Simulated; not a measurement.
# Cl2Ba2H2, r2SCAN: a self-consistent calculation at fixed positions

Program: an electronic-structure code (development build), plane waves with its own PAW datasets. The cell is a known structure type with other elements put in, then strained and with its atoms displaced. It was generated, and needn't be a real material.

## Input

Lengths are in Å, energies in eV and positions fractional. Keys for the starting density, mixing and convergence are left out.

```yaml
crystal:
  lattice:
    - [4.440472, -0.055117, -0.007601]
    - [-0.055117, 4.459016, 0.000933]
    - [-0.012395, 0.001522, 7.383309]
  atoms:
    - { symbol: Cl, position: [0.251092, 0.250727, 0.663239] }
    - { symbol: Cl, position: [0.762523, 0.750332, 0.336064] }
    - { symbol: Ba, position: [0.240834, 0.249558, 0.208321] }
    - { symbol: Ba, position: [0.740318, 0.750291, 0.817758] }
    - { symbol: H, position: [0.748347, 0.249286, 0.002691] }
    - { symbol: H, position: [0.239539, 0.744222, 0.005098] }
kpoints:
  mp_grid: { grid: [4, 4, 3], shift: [0.0, 0.0, 0.5] }
magnetization:
  spin_polarized: false
scf:
  occupations: { method: fermi_dirac }
  lower_state_search: "off"
hamiltonian:
  pseudopotentials: { kind: paw }
  xc: r2scan
basis:
  ecutwfc: 500
```

## Result

- Free energy: -14138.9009 eV per cell, -2356.4835 eV per atom (its zero depends on the PAW datasets)
- Energy extrapolated to zero smearing: -14138.9009 eV per cell
- Valence electrons: 36
- k-points at the start of the run: 26
- Spin: not polarised

Electrons near each atom are the smooth valence density's integral over a sphere (radii in Å: Cl 1.28, Ba 1.40, H 0.66). The spheres may overlap, only waves up to 11 Å⁻¹ are summed, and the values aren't ionic charges.

| Atom | Electrons |
|---|---|
| Cl 1 | 6.22 |
| Cl 2 | 6.23 |
| Ba 3 | 7.32 |
| Ba 4 | 7.32 |
| H 5 | 0.66 |
| H 6 | 0.66 |

Long-wave Fourier components of the smooth valence density, as its integral over the cell times exp(-iG·r), in electrons:

| h k l | d, Å | Re | Im |
|---|---|---|---|
| 0 0 1 | 7.383 | 0.95 | -0.50 |
| 1 0 0 | 4.439 | 0.42 | -0.02 |
| 0 1 1 | 3.817 | -1.18 | 0.74 |
| 0 1 -1 | 3.816 | 1.14 | 0.81 |
| 1 0 -1 | 3.810 | 1.01 | 1.68 |
| 1 0 1 | 3.799 | -1.34 | -0.11 |
| 0 0 2 | 3.692 | -9.44 | 1.06 |
| 1 -1 0 | 3.185 | 13.5 | 0.10 |
| 1 1 0 | 3.107 | -13.0 | 0.02 |
| 1 -1 -1 | 2.928 | -2.79 | 0.38 |
| 1 -1 1 | 2.922 | -3.25 | 0.10 |
| 1 1 -1 | 2.866 | 2.76 | -0.32 |
| 1 1 1 | 2.862 | 3.13 | -0.05 |
| 0 1 2 | 2.844 | -9.66 | 0.62 |

This state isn't known to be the ground state.
